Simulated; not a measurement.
# Cu4O8Ca8Cl8, r2SCAN: a self-consistent calculation at fixed positions

Program: an electronic-structure code (development build), plane waves with its own PAW datasets. The cell is disordered. It was generated, and needn't be a real material.

## Input

Lengths are in Å, energies in eV and positions fractional. Keys for the starting density, mixing and convergence are left out.

```yaml
crystal:
  lattice:
    - [8.28334, -0.127913, -1.130211]
    - [0.495887, 8.104616, 1.596496]
    - [-0.606705, 0.016671, 6.789945]
  atoms:
    - { symbol: Cu, position: [0.58428, 0.387306, 0.267381] }
    - { symbol: Cu, position: [0.575382, 0.073304, 0.54973] }
    - { symbol: Cu, position: [0.762299, 0.432817, 0.99334] }
    - { symbol: Cu, position: [0.451976, 0.126686, 0.153451] }
    - { symbol: O, position: [0.036631, 0.582125, 0.709489] }
    - { symbol: O, position: [0.336914, 0.700888, 0.680791] }
    - { symbol: O, position: [0.17491, 0.727897, 0.808046] }
    - { symbol: O, position: [0.310712, 0.691151, 0.418623] }
    - { symbol: O, position: [0.33994, 0.479514, 0.539871] }
    - { symbol: O, position: [0.144719, 0.645772, 0.174798] }
    - { symbol: O, position: [0.039776, 0.096164, 0.056928] }
    - { symbol: O, position: [0.399683, 0.578378, 0.269505] }
    - { symbol: Ca, position: [0.006023, 0.994991, 0.73021] }
    - { symbol: Ca, position: [0.79344, 0.753088, 0.488523] }
    - { symbol: Ca, position: [0.324034, 0.193002, 0.716532] }
    - { symbol: Ca, position: [0.048857, 0.281282, 0.306157] }
    - { symbol: Ca, position: [0.258826, 0.439489, 0.995033] }
    - { symbol: Ca, position: [0.73582, 0.083224, 0.965174] }
    - { symbol: Ca, position: [0.848574, 0.362262, 0.628052] }
    - { symbol: Ca, position: [0.438534, 0.831945, 0.977049] }
    - { symbol: Cl, position: [0.229121, 0.997184, 0.291963] }
    - { symbol: Cl, position: [0.992015, 0.852428, 0.118867] }
    - { symbol: Cl, position: [0.474507, 0.856535, 0.37355] }
    - { symbol: Cl, position: [0.758434, 0.717829, 0.094427] }
    - { symbol: Cl, position: [0.775439, 0.13084, 0.351296] }
    - { symbol: Cl, position: [0.950203, 0.650144, 0.93629] }
    - { symbol: Cl, position: [0.044813, 0.577695, 0.418492] }
    - { symbol: Cl, position: [0.571407, 0.550294, 0.623477] }
kpoints:
  mp_grid: { grid: [3, 3, 3], shift: [0.5, 0.0, 0.0] }
magnetization:
  spin_polarized: false
scf:
  occupations: { method: fermi_dirac }
  lower_state_search: "off"
hamiltonian:
  pseudopotentials: { kind: paw }
  xc: r2scan
basis:
  ecutwfc: 500
```

## Result

- Free energy: -54289.7732 eV per cell, -1938.9205 eV per atom (its zero depends on the PAW datasets)
- Energy extrapolated to zero smearing: -54289.5379 eV per cell
- Valence electrons: 260
- k-points at the start of the run: 14
- Spin: not polarised

Electrons near each atom are the smooth valence density's integral over a sphere (radii in Å: Cu 1.40, O 0.95, Ca 1.40, Cl 1.28). The spheres may overlap, only waves up to 11 Å⁻¹ are summed, and the values aren't ionic charges.

| Atom | Electrons |
|---|---|
| Cu 1 | 18.34 |
| Cu 2 | 18.54 |
| Cu 3 | 18.43 |
| Cu 4 | 18.64 |
| O 5 | 5.59 |
| O 6 | 5.42 |
| O 7 | 5.50 |
| O 8 | 5.41 |
| O 9 | 5.48 |
| O 10 | 5.54 |
| O 11 | 5.58 |
| O 12 | 5.50 |
| Ca 13 | 8.54 |
| Ca 14 | 8.53 |
| Ca 15 | 8.50 |
| Ca 16 | 8.54 |
| Ca 17 | 8.42 |
| Ca 18 | 8.56 |
| Ca 19 | 8.54 |
| Ca 20 | 8.49 |
| Cl 21 | 6.41 |
| Cl 22 | 6.59 |
| Cl 23 | 6.53 |
| Cl 24 | 6.52 |
| Cl 25 | 6.39 |
| Cl 26 | 6.57 |
| Cl 27 | 6.40 |
| Cl 28 | 6.30 |

Long-wave Fourier components of the smooth valence density, as the integral over the cell of the density times exp(-iG·r), in electrons:

| h k l | d, Å | Re | Im |
|---|---|---|---|
| 1 0 0 | 8.134 | -23.5 | 9.30 |
| 0 1 0 | 8.110 | -10.4 | -10.7 |
| 0 0 1 | 6.514 | 5.36 | -25.3 |
| 1 1 0 | 5.934 | 7.45 | 16.4 |
| 1 0 -1 | 5.775 | 14.6 | -17.9 |
| 0 1 1 | 5.655 | -18.2 | -2.15 |
| 1 -1 0 | 5.570 | -33.6 | -24.2 |
| 1 -1 -1 | 5.026 | 17.2 | -17.5 |
| 0 1 -1 | 4.648 | 9.94 | -4.82 |
| 1 0 1 | 4.594 | 15.8 | 26.3 |
| 1 1 -1 | 4.438 | 2.14 | -6.36 |
| 1 1 1 | 4.337 | 4.25 | -16.0 |
| 2 0 0 | 4.067 | 11.1 | 2.59 |
| 0 2 0 | 4.055 | 15.7 | -24.1 |

This state isn't known to be the ground state.
